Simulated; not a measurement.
# S4Rb4Mn2, PBE: a self-consistent calculation at fixed positions

Program: an electronic-structure code (development build), plane waves with its own PAW datasets. The cell is a slab in vacuum. It was generated, and needn't be a real material.

## Input

Lengths are in Å, energies in eV and positions fractional. Keys for the starting density, mixing and convergence are left out.

```yaml
crystal:
  lattice:
    - [7.968746, 0.0, 0.0]
    - [-2.416733, 5.67261, 0.0]
    - [0.0, 0.0, 21.96968496]
  atoms:
    - { symbol: S, position: [0.206181, 0.095152, 0.61310324] }
    - { symbol: S, position: [0.35341, 0.222425, 0.4626383] }
    - { symbol: S, position: [0.528293, 0.754607, 0.56122506] }
    - { symbol: S, position: [0.037284, 0.472123, 0.5174082] }
    - { symbol: Rb, position: [0.655236, 0.32796, 0.59493497] }
    - { symbol: Rb, position: [0.885082, 0.959626, 0.48316655] }
    - { symbol: Rb, position: [0.776393, 0.388407, 0.38689676] }
    - { symbol: Rb, position: [0.371942, 0.65485, 0.40022152] }
    - { symbol: Mn, position: [0.266709, 0.381989, 0.54223963] }
    - { symbol: Mn, position: [0.303455, 0.894299, 0.53794584] }
kpoints:
  mp_grid: { grid: [3, 3, 1], shift: [0.0, 0.5, 0.0] }
magnetization:
  spin_polarized: false
scf:
  occupations: { method: fermi_dirac }
hamiltonian:
  pseudopotentials: { kind: paw }
  xc: pbe
efield:
  axis: 3
  dipole_correction: true
basis:
  ecutwfc: 420
```

## Result

- Free energy: -24479.2110 eV per cell, -2447.9211 eV per atom (its zero depends on the PAW datasets)
- Energy extrapolated to zero smearing: -24478.9954 eV per cell
- Valence electrons: 90
- k-points at the start of the run: 5
- Spin: not polarised

Electrons near each atom are the smooth valence density's integral over a sphere (radii in Å: S 1.32, Rb 1.40, Mn 1.40). The spheres may overlap, only waves up to 11 Å⁻¹ are summed, and the values aren't ionic charges.

| Atom | Electrons |
|---|---|
| S 1 | 5.26 |
| S 2 | 5.33 |
| S 3 | 5.29 |
| S 4 | 5.36 |
| Rb 5 | 7.47 |
| Rb 6 | 7.49 |
| Rb 7 | 7.44 |
| Rb 8 | 7.47 |
| Mn 9 | 14.74 |
| Mn 10 | 14.27 |

Long-wave Fourier components of the smooth valence density, as its integral over the cell times exp(-iG·r), in electrons:

| h k l | d, Å | Re | Im |
|---|---|---|---|
| 0 0 1 | 21.970 | -80.4 | 5.95 |
| 0 0 2 | 10.985 | 56.1 | -12.2 |
| 1 0 0 | 7.331 | -10.4 | -23.5 |
| 0 0 3 | 7.323 | -28.1 | 18.1 |
| 1 0 1 | 6.954 | 16.3 | 21.2 |
| 1 0 -1 | 6.954 | 1.12 | 25.0 |
| 1 0 2 | 6.098 | -17.0 | -17.8 |
| 1 0 -2 | 6.098 | 8.69 | -25.2 |
| 1 -1 0 | 5.695 | -1.52 | 1.06 |
| 0 1 0 | 5.673 | -4.67 | -7.38 |
| 1 -1 1 | 5.513 | 3.87 | 0.86 |
| 1 -1 -1 | 5.513 | -2.67 | -5.30 |
| 0 1 1 | 5.492 | 6.40 | 10.7 |
| 0 1 -1 | 5.492 | -0.17 | 0.89 |

This state isn't known to be the ground state.
